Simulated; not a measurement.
# Rb2Li, a composed functional: a self-consistent calculation at fixed positions

Program: an electronic-structure code (development build), plane waves with its own PAW datasets. The cell is a crystal's, with a point defect. It was generated, and needn't be a real material.

## Input

Lengths are in Å, energies in eV and positions fractional. Keys for the starting density, mixing and convergence are left out.

```yaml
crystal:
  lattice:
    - [-2.847809, 5.780655, 2.873282]
    - [2.798745, -0.018158, 2.860533]
    - [2.795417, 2.871546, -0.01483]
  atoms:
    - { symbol: Rb, position: [0.974614, 0.018247, 0.003866] }
    - { symbol: Rb, position: [0.497675, 0.523504, 0.984084] }
    - { symbol: Li, position: [0.250123, 0.757386, 0.475277] }
kpoints:
  mp_grid: { grid: [3, 5, 6], shift: [0.5, 0.0, 0.0] }
magnetization:
  spin_polarized: false
scf:
  occupations: { method: fermi_dirac }
  lower_state_search: "off"
hamiltonian:
  pseudopotentials: { kind: paw }
  xc: { exchange: r2scan, correlation: pbe }
basis:
  ecutwfc: 500
```

## Result

- Free energy: -6756.8916 eV per cell, -2252.2972 eV per atom (its zero depends on the PAW datasets)
- Energy extrapolated to zero smearing: -6756.8647 eV per cell
- Valence electrons: 21
- k-points at the start of the run: 46
- Spin: not polarised

Electrons near each atom are the smooth valence density's integral over a sphere (radii in Å: Rb 1.40, Li 1.40). The spheres may overlap, only waves up to 11 Å⁻¹ are summed, and the values aren't ionic charges.

| Atom | Electrons |
|---|---|
| Rb 1 | 7.54 |
| Rb 2 | 7.55 |
| Li 3 | 2.62 |

Long-wave Fourier components of the smooth valence density, as its integral over the cell times exp(-iG·r), in electrons:

| h k l | d, Å | Re | Im |
|---|---|---|---|
| 1 0 0 | 6.625 | -0.09 | -1.62 |
| 1 0 1 | 3.465 | -0.27 | 1.92 |
| 0 1 0 | 3.456 | 0.14 | 1.99 |
| 0 1 1 | 3.386 | 0.17 | -2.23 |
| 2 0 0 | 3.312 | 7.06 | 1.57 |
| 1 -1 0 | 3.302 | 7.14 | 1.88 |
| 0 0 1 | 3.297 | 7.33 | 0.08 |
| 1 1 1 | 3.274 | 7.33 | -0.25 |
| 2 0 1 | 2.885 | 9.29 | 1.90 |
| 1 1 0 | 2.871 | 9.43 | -0.43 |
| 1 -1 -1 | 2.809 | 9.03 | 1.19 |
| 2 1 1 | 2.627 | -0.24 | 2.41 |
| 2 -1 0 | 2.624 | -0.38 | 2.57 |
| 1 0 -1 | 2.614 | 0.20 | 2.64 |

This state isn't known to be the ground state.
